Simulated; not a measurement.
# N2Ag2O2C2, HSE06: a self-consistent calculation at fixed positions

Program: an electronic-structure code (development build), plane waves with its own PAW datasets. The cell matches entry 2310529 of the Crystallography Open Database, at 1.039 times its volume per atom.

## Input

Lengths are in Å, energies in eV and positions fractional. Keys for the starting density, mixing and convergence are left out.

```yaml
crystal:
  lattice:
    - [5.543366, 0.0, 0.0]
    - [0.0, 6.453925, 0.0]
    - [0.0, 0.0, 3.459919]
  atoms:
    - { symbol: "N", position: [0.7865, 0.25, 0.2211] }
    - { symbol: "N", position: [0.2135, 0.75, 0.7789] }
    - { symbol: Ag, position: [0.0, 0.0, 0.0] }
    - { symbol: Ag, position: [0.0, 0.5, 0.0] }
    - { symbol: O, position: [0.3772, 0.25, 0.4415] }
    - { symbol: O, position: [0.6228, 0.75, 0.5585] }
    - { symbol: C, position: [0.5792, 0.25, 0.3259] }
    - { symbol: C, position: [0.4208, 0.75, 0.6741] }
kpoints:
  mp_grid: { grid: [2, 2, 4], shift: [0, 0, 0] }
magnetization:
  spin_polarized: false
scf:
  occupations: { method: fermi_dirac }
hamiltonian:
  pseudopotentials: { kind: paw }
  xc: hse06
basis:
  ecutwfc: 420
```

## Result

The hybrid ran on the mesh above. Its free energy and density were then corrected to a 3×3×5 mesh, by adding the change that a PBE run showed between the two meshes.

- Free energy: -17588.5703 eV per cell, -2198.5713 eV per atom (its zero depends on the PAW datasets)
- Valence electrons: 68
- k-points at the start of the run: 12
- Spin: not polarised

Electrons near each atom are the smooth valence density's integral over a sphere (radii in Å: N 1.02, Ag 1.40, O 0.95, C 1.06). The spheres may overlap, only waves up to 11 Å⁻¹ are summed, and the values aren't ionic charges.

| Atom | Electrons |
|---|---|
| N 1 | 5.40 |
| N 2 | 5.40 |
| Ag 3 | 18.01 |
| Ag 4 | 18.01 |
| O 5 | 6.01 |
| O 6 | 6.01 |
| C 7 | 5.56 |
| C 8 | 5.56 |

Long-wave Fourier components of the smooth valence density, as its integral over the cell times exp(-iG·r), in electrons:

| h k l | d, Å | Re | Im |
|---|---|---|---|
| 1 0 0 | 5.543 | 21.8 | 0.00 |
| 1 1 0 | 4.205 | 3.56 | 0.00 |
| 1 -1 0 | 4.205 | -3.56 | 0.00 |
| 0 0 1 | 3.460 | 17.9 | 0.00 |
| 0 2 0 | 3.227 | 5.55 | 0.00 |
| 0 1 1 | 3.049 | -13.8 | 0.00 |
| 0 1 -1 | 3.049 | 13.8 | 0.00 |
| 1 0 1 | 2.935 | 38.7 | 0.00 |
| 1 0 -1 | 2.935 | 26.7 | 0.00 |
| 1 2 0 | 2.789 | 32.0 | 0.00 |
| 1 -2 0 | 2.789 | 32.0 | 0.00 |
| 2 0 0 | 2.772 | 20.2 | 0.00 |
| 1 1 1 | 2.672 | 9.14 | 0.00 |
| 1 1 -1 | 2.672 | 2.06 | 0.00 |

This state isn't known to be the ground state.
